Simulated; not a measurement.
# Fe2O10H2, PBE +U: a self-consistent calculation at fixed positions

Program: an electronic-structure code (development build), plane waves with its own PAW datasets. The cell is a known structure type with other elements put in, at an estimated volume. It was generated, and needn't be a real material.

## Input

Lengths are in Å, energies in eV and positions fractional. Keys for the starting density, mixing and convergence are left out.

```yaml
crystal:
  lattice:
    - [5.96690075, 0.0, 0.0]
    - [0.0, 5.96690075, 0.0]
    - [0.0, 0.0, 3.83824119]
  atoms:
    - { symbol: Fe, position: [0.25, 0.25, 0.7815], spin: 4.0 }
    - { symbol: Fe, position: [0.75, 0.75, 0.2185], spin: -4.0 }
    - { symbol: O, position: [0.25, 0.25, 0.2048] }
    - { symbol: O, position: [0.75, 0.75, 0.7952] }
    - { symbol: H, position: [0.25, 0.75, 0.5] }
    - { symbol: H, position: [0.75, 0.25, 0.5] }
    - { symbol: O, position: [0.75, 0.4445, 0.2869] }
    - { symbol: O, position: [0.0555, 0.75, 0.2869] }
    - { symbol: O, position: [0.75, 0.0555, 0.2869] }
    - { symbol: O, position: [0.4445, 0.75, 0.2869] }
    - { symbol: O, position: [0.25, 0.5555, 0.7131] }
    - { symbol: O, position: [0.5555, 0.25, 0.7131] }
    - { symbol: O, position: [0.25, 0.9445, 0.7131] }
    - { symbol: O, position: [0.9445, 0.25, 0.7131] }
kpoints:
  mp_grid: { grid: [3, 3, 5], shift: [0.0, 0.0, 0.5] }
magnetization:
  spin_polarized: true
scf:
  occupations: { method: fermi_dirac }
hamiltonian:
  pseudopotentials: { kind: paw }
  xc: pbe
  hubbard:
    projectors: all-electron-ortho-atomic
    sites: [{ species: Fe, l: d, u_eff: 4.52 }]
basis:
  ecutwfc: 420
```

## Result

- Free energy: -14631.3953 eV per cell, -1045.0997 eV per atom (its zero depends on the PAW datasets)
- Energy extrapolated to zero smearing: -14631.3035 eV per cell
- Valence electrons: 94
- k-points at the start of the run: 9
- Spin: collinear
- Total spin moment of the cell: about 2.0 μB

Electrons near each atom are the smooth valence density's integral over a sphere (radii in Å: Fe 1.40, O 0.95, H 0.66). The spheres may overlap, only waves up to 11 Å⁻¹ are summed, and the values aren't ionic charges. The spin moments are the program's own, from other spheres that don't overlap.

| Atom | Electrons | Spin moment, μB |
|---|---|---|
| Fe 1 | 17.64 | -2.44 |
| Fe 2 | 17.64 | -2.44 |
| O 3 | 5.61 | -0.05 |
| O 4 | 5.61 | -0.05 |
| H 5 | 0.61 | -0.02 |
| H 6 | 0.61 | -0.02 |
| O 7 | 5.39 | 0.70 |
| O 8 | 5.39 | 0.70 |
| O 9 | 5.39 | 0.70 |
| O 10 | 5.39 | 0.70 |
| O 11 | 5.39 | 0.70 |
| O 12 | 5.39 | 0.70 |
| O 13 | 5.39 | 0.70 |
| O 14 | 5.39 | 0.70 |

Long-wave Fourier components of the smooth valence density, as its integral over the cell times exp(-iG·r), in electrons:

| h k l | d, Å | Re | Im |
|---|---|---|---|
| 1 1 0 | 4.219 | -20.9 | 0.00 |
| 1 -1 0 | 4.219 | 20.9 | 0.00 |
| 0 0 1 | 3.838 | -2.41 | 0.00 |
| 0 1 1 | 3.228 | 25.4 | 0.00 |
| 0 1 -1 | 3.228 | -25.4 | 0.00 |
| 1 0 1 | 3.228 | 25.4 | 0.00 |
| 1 0 -1 | 3.228 | -25.4 | 0.00 |
| 0 2 0 | 2.983 | -35.8 | 0.00 |
| 2 0 0 | 2.983 | -35.8 | 0.00 |
| 1 1 1 | 2.839 | -10.2 | 0.00 |
| 1 1 -1 | 2.839 | -10.2 | 0.00 |
| 1 -1 1 | 2.839 | 10.2 | 0.00 |
| 1 -1 -1 | 2.839 | 10.2 | 0.00 |
| 0 2 1 | 2.356 | -4.44 | 0.00 |

This state isn't known to be the ground state.
